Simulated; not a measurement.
# Gd4Ga8, PBE: a self-consistent calculation at fixed positions

Program: an electronic-structure code (development build), plane waves with its own PAW datasets. The cell is strained, with displaced atoms. It was generated, and needn't be a real material.

## Input

Lengths are in Å, energies in eV and positions fractional. Keys for the starting density, mixing and convergence are left out.

```yaml
crystal:
  lattice:
    - [2.021824, 3.604425, -4.031093]
    - [-2.077911, 3.627589, 4.022944]
    - [6.36754, 3.562825, 4.148492]
  atoms:
    - { symbol: Gd, position: [0.942251, 0.958807, 0.013124] }
    - { symbol: Gd, position: [0.014904, 0.491596, 0.499305] }
    - { symbol: Gd, position: [0.515231, 0.746989, 0.7155] }
    - { symbol: Gd, position: [0.457597, 0.235421, 0.207292] }
    - { symbol: Ga, position: [0.581511, 0.188767, 0.891814] }
    - { symbol: Ga, position: [0.149169, 0.466009, 0.116609] }
    - { symbol: Ga, position: [0.579296, 0.681307, 0.40482] }
    - { symbol: Ga, position: [0.063195, 0.956976, 0.614524] }
    - { symbol: Ga, position: [0.940417, 0.042023, 0.389526] }
    - { symbol: Ga, position: [0.40118, 0.319227, 0.5957] }
    - { symbol: Ga, position: [0.936683, 0.545032, 0.856157] }
    - { symbol: Ga, position: [0.43507, 0.75161, 0.104975] }
kpoints:
  mp_grid: { grid: [4, 4, 3], shift: [0.0, 0.0, 0.0] }
magnetization:
  spin_polarized: false
scf:
  occupations: { method: fermi_dirac }
  lower_state_search: "off"
hamiltonian:
  pseudopotentials: { kind: paw }
  xc: pbe
basis:
  ecutwfc: 420
```

## Result

- Free energy: -67567.4116 eV per cell, -5630.6176 eV per atom (its zero depends on the PAW datasets)
- Energy extrapolated to zero smearing: -67565.7268 eV per cell
- Valence electrons: 176
- k-points at the start of the run: 26
- Spin: not polarised

Electrons near each atom are the smooth valence density's integral over a sphere (radii in Å: Gd 1.40, Ga 1.40). The spheres may overlap, only waves up to 11 Å⁻¹ are summed, and the values aren't ionic charges.

| Atom | Electrons |
|---|---|
| Gd 1 | 15.85 |
| Gd 2 | 15.91 |
| Gd 3 | 15.90 |
| Gd 4 | 15.99 |
| Ga 5 | 12.26 |
| Ga 6 | 12.61 |
| Ga 7 | 12.52 |
| Ga 8 | 12.57 |
| Ga 9 | 12.53 |
| Ga 10 | 12.49 |
| Ga 11 | 12.22 |
| Ga 12 | 12.64 |

Long-wave Fourier components of the smooth valence density, as its integral over the cell times exp(-iG·r), in electrons:

| h k l | d, Å | Re | Im |
|---|---|---|---|
| 0 0 1 | 7.583 | -2.19 | 0.68 |
| 1 0 0 | 5.404 | -1.78 | -3.79 |
| 0 1 1 | 5.393 | -2.10 | -2.69 |
| 0 1 0 | 5.204 | -4.70 | 4.70 |
| 1 0 1 | 5.139 | -14.3 | 5.61 |
| 1 -1 0 | 4.494 | 13.8 | 10.8 |
| 1 -1 -1 | 4.057 | -30.3 | 5.29 |
| 1 0 -1 | 3.910 | 1.69 | 0.01 |
| 0 1 2 | 3.874 | 2.44 | 2.97 |
| 0 0 2 | 3.791 | 16.8 | -13.9 |
| 1 -1 1 | 3.699 | -7.39 | -8.98 |
| 0 1 -1 | 3.670 | 14.4 | -0.53 |
| 1 0 2 | 3.621 | -2.98 | 15.2 |
| 1 1 1 | 3.616 | 7.28 | 14.7 |

This state isn't known to be the ground state.
